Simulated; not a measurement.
# Ge16Zr8, a composed functional: a self-consistent calculation at fixed positions

Program: an electronic-structure code (development build), plane waves with its own PAW datasets. The cell is a slab in vacuum. It was generated, and needn't be a real material.

## Input

Lengths are in Å, energies in eV and positions fractional. Keys for the starting density, mixing and convergence are left out.

```yaml
crystal:
  lattice:
    - [3.727396, 0.0, 0.0]
    - [0.012971, 3.728686, 0.0]
    - [0.0, 0.0, 45.48058098]
  atoms:
    - { symbol: Ge, position: [0.762713, 0.035809, 0.25078645] }
    - { symbol: Ge, position: [0.731746, 0.545674, 0.41568554] }
    - { symbol: Ge, position: [0.744033, 0.118945, 0.58479067] }
    - { symbol: Ge, position: [0.80398, 0.688966, 0.75028708] }
    - { symbol: Ge, position: [0.234725, 0.526678, 0.25091858] }
    - { symbol: Ge, position: [0.272836, 0.083577, 0.41794913] }
    - { symbol: Ge, position: [0.276594, 0.605778, 0.58436034] }
    - { symbol: Ge, position: [0.293546, 0.187089, 0.75065961] }
    - { symbol: Zr, position: [0.745812, 0.531666, 0.2957601] }
    - { symbol: Zr, position: [0.775402, 0.08912, 0.4664269] }
    - { symbol: Zr, position: [0.816678, 0.612938, 0.63192514] }
    - { symbol: Zr, position: [0.772431, 0.163301, 0.80106055] }
    - { symbol: Zr, position: [0.255552, 0.996479, 0.20270048] }
    - { symbol: Zr, position: [0.255362, 0.55089, 0.37077429] }
    - { symbol: Zr, position: [0.2899, 0.067339, 0.53502467] }
    - { symbol: Zr, position: [0.271178, 0.662581, 0.704684] }
    - { symbol: Ge, position: [0.746768, 0.4945, 0.18689295] }
    - { symbol: Ge, position: [0.790945, 0.103414, 0.35609901] }
    - { symbol: Ge, position: [0.750792, 0.59697, 0.5197117] }
    - { symbol: Ge, position: [0.764239, 0.139518, 0.68541364] }
    - { symbol: Ge, position: [0.27355, 0.055291, 0.31382755] }
    - { symbol: Ge, position: [0.252379, 0.617285, 0.47921936] }
    - { symbol: Ge, position: [0.237561, 0.164732, 0.64757761] }
    - { symbol: Ge, position: [0.306178, 0.687347, 0.81310705] }
kpoints:
  mp_grid: { grid: [5, 5, 1], shift: [0.5, 0.5, 0.0] }
magnetization:
  spin_polarized: false
scf:
  occupations: { method: fermi_dirac }
  lower_state_search: "off"
hamiltonian:
  pseudopotentials: { kind: paw }
  xc: { exchange: { slater: 0.82, rpw86: 0.18 }, correlation: pbe }
efield:
  axis: 3
  dipole_correction: true
  amplitude: 0.223
basis:
  ecutwfc: 420
```

## Result

- Free energy: -99855.0881 eV per cell, -4160.6287 eV per atom (its zero depends on the PAW datasets)
- Energy extrapolated to zero smearing: -99854.9415 eV per cell
- Valence electrons: 320
- k-points at the start of the run: 13
- Spin: not polarised

Electrons near each atom are the smooth valence density's integral over a sphere (radii in Å: Ge 1.40, Zr 1.40). The spheres may overlap, only waves up to 11 Å⁻¹ are summed, and the values aren't ionic charges.

| Atom | Electrons |
|---|---|
| Ge 1 | 13.19 |
| Ge 2 | 13.20 |
| Ge 3 | 13.13 |
| Ge 4 | 13.13 |
| Ge 5 | 13.19 |
| Ge 6 | 13.18 |
| Ge 7 | 13.16 |
| Ge 8 | 13.13 |
| Zr 9 | 10.20 |
| Zr 10 | 10.21 |
| Zr 11 | 10.26 |
| Zr 12 | 10.14 |
| Zr 13 | 10.11 |
| Zr 14 | 10.26 |
| Zr 15 | 10.18 |
| Zr 16 | 10.17 |
| Ge 17 | 12.92 |
| Ge 18 | 13.20 |
| Ge 19 | 13.25 |
| Ge 20 | 13.22 |
| Ge 21 | 13.12 |
| Ge 22 | 13.27 |
| Ge 23 | 13.32 |
| Ge 24 | 13.01 |

Long-wave Fourier components of the smooth valence density, as its integral over the cell times exp(-iG·r), in electrons:

| h k l | d, Å | Re | Im |
|---|---|---|---|
| 0 0 1 | 45.481 | -132 | 0.43 |
| 0 0 2 | 22.740 | -66.4 | 0.79 |
| 0 0 3 | 15.160 | -0.66 | -0.58 |
| 0 0 4 | 11.370 | 34.2 | 1.06 |
| 0 0 5 | 9.096 | 31.1 | -3.27 |
| 0 0 6 | 7.580 | -9.57 | 1.26 |
| 0 0 7 | 6.497 | -15.4 | 2.71 |
| 0 0 8 | 5.685 | -10.2 | -1.68 |
| 0 0 9 | 5.053 | -6.54 | -1.21 |
| 0 0 10 | 4.548 | 11.4 | 2.74 |
| 0 0 11 | 4.135 | 4.64 | -3.58 |
| 0 0 12 | 3.790 | 37.5 | -0.09 |
| 0 1 0 | 3.729 | -1.83 | -6.49 |
| 1 0 0 | 3.727 | -1.78 | -0.12 |

This state isn't known to be the ground state.
